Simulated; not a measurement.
# Co3BPr, PBEsol: a self-consistent calculation at fixed positions

Program: an electronic-structure code (development build), plane waves with its own PAW datasets. The cell is a known structure type with other elements put in, at an estimated volume. It was generated, and needn't be a real material.

## Input

Lengths are in Å, energies in eV and positions fractional. Keys for the starting density, mixing and convergence are left out.

```yaml
crystal:
  lattice:
    - [3.769014, 0.0, 0.0]
    - [0.0, 3.769014, 0.0]
    - [0.0, 0.0, 4.774713]
  atoms:
    - { symbol: Co, position: [0.0, 0.5, 0.5] }
    - { symbol: Co, position: [0.5, 0.0, 0.5] }
    - { symbol: B, position: [0.5, 0.5, 0.665] }
    - { symbol: Pr, position: [0.0, 0.0, 0.0] }
    - { symbol: Co, position: [0.5, 0.5, 0.1076] }
kpoints:
  mp_grid: { grid: [5, 5, 4], shift: [0.0, 0.0, 0.5] }
magnetization:
  spin_polarized: false
scf:
  occupations: { method: fermi_dirac }
  lower_state_search: "off"
hamiltonian:
  pseudopotentials: { kind: paw }
  xc: pbesol
basis:
  ecutwfc: 420
```

## Result

- Free energy: -22273.8359 eV per cell, -4454.7672 eV per atom (its zero depends on the PAW datasets)
- Energy extrapolated to zero smearing: -22273.6750 eV per cell
- Valence electrons: 67
- k-points at the start of the run: 12
- Spin: not polarised

Electrons near each atom are the smooth valence density's integral over a sphere (radii in Å: Co 1.39, B 1.15, Pr 1.40). The spheres may overlap, only waves up to 11 Å⁻¹ are summed, and the values aren't ionic charges.

| Atom | Electrons |
|---|---|
| Co 1 | 16.92 |
| Co 2 | 16.92 |
| B 3 | 2.96 |
| Pr 4 | 10.65 |
| Co 5 | 16.87 |

Long-wave Fourier components of the smooth valence density, as its integral over the cell times exp(-iG·r), in electrons:

| h k l | d, Å | Re | Im |
|---|---|---|---|
| 0 0 1 | 4.775 | -10.3 | -7.43 |
| 0 1 0 | 3.769 | -8.37 | 0.00 |
| 1 0 0 | 3.769 | -8.37 | 0.00 |
| 0 1 1 | 2.958 | -3.67 | 6.64 |
| 0 1 -1 | 2.958 | -3.67 | -6.64 |
| 1 0 1 | 2.958 | -3.67 | 6.64 |
| 1 0 -1 | 2.958 | -3.67 | -6.64 |
| 1 1 0 | 2.665 | -6.07 | 0.00 |
| 1 -1 0 | 2.665 | -6.07 | 0.00 |
| 0 0 2 | 2.387 | 27.6 | -11.5 |
| 1 1 1 | 2.327 | 33.0 | -6.05 |
| 1 1 -1 | 2.327 | 33.0 | 6.05 |
| 1 -1 1 | 2.327 | 33.0 | -6.05 |
| 1 -1 -1 | 2.327 | 33.0 | 6.05 |

This state isn't known to be the ground state.
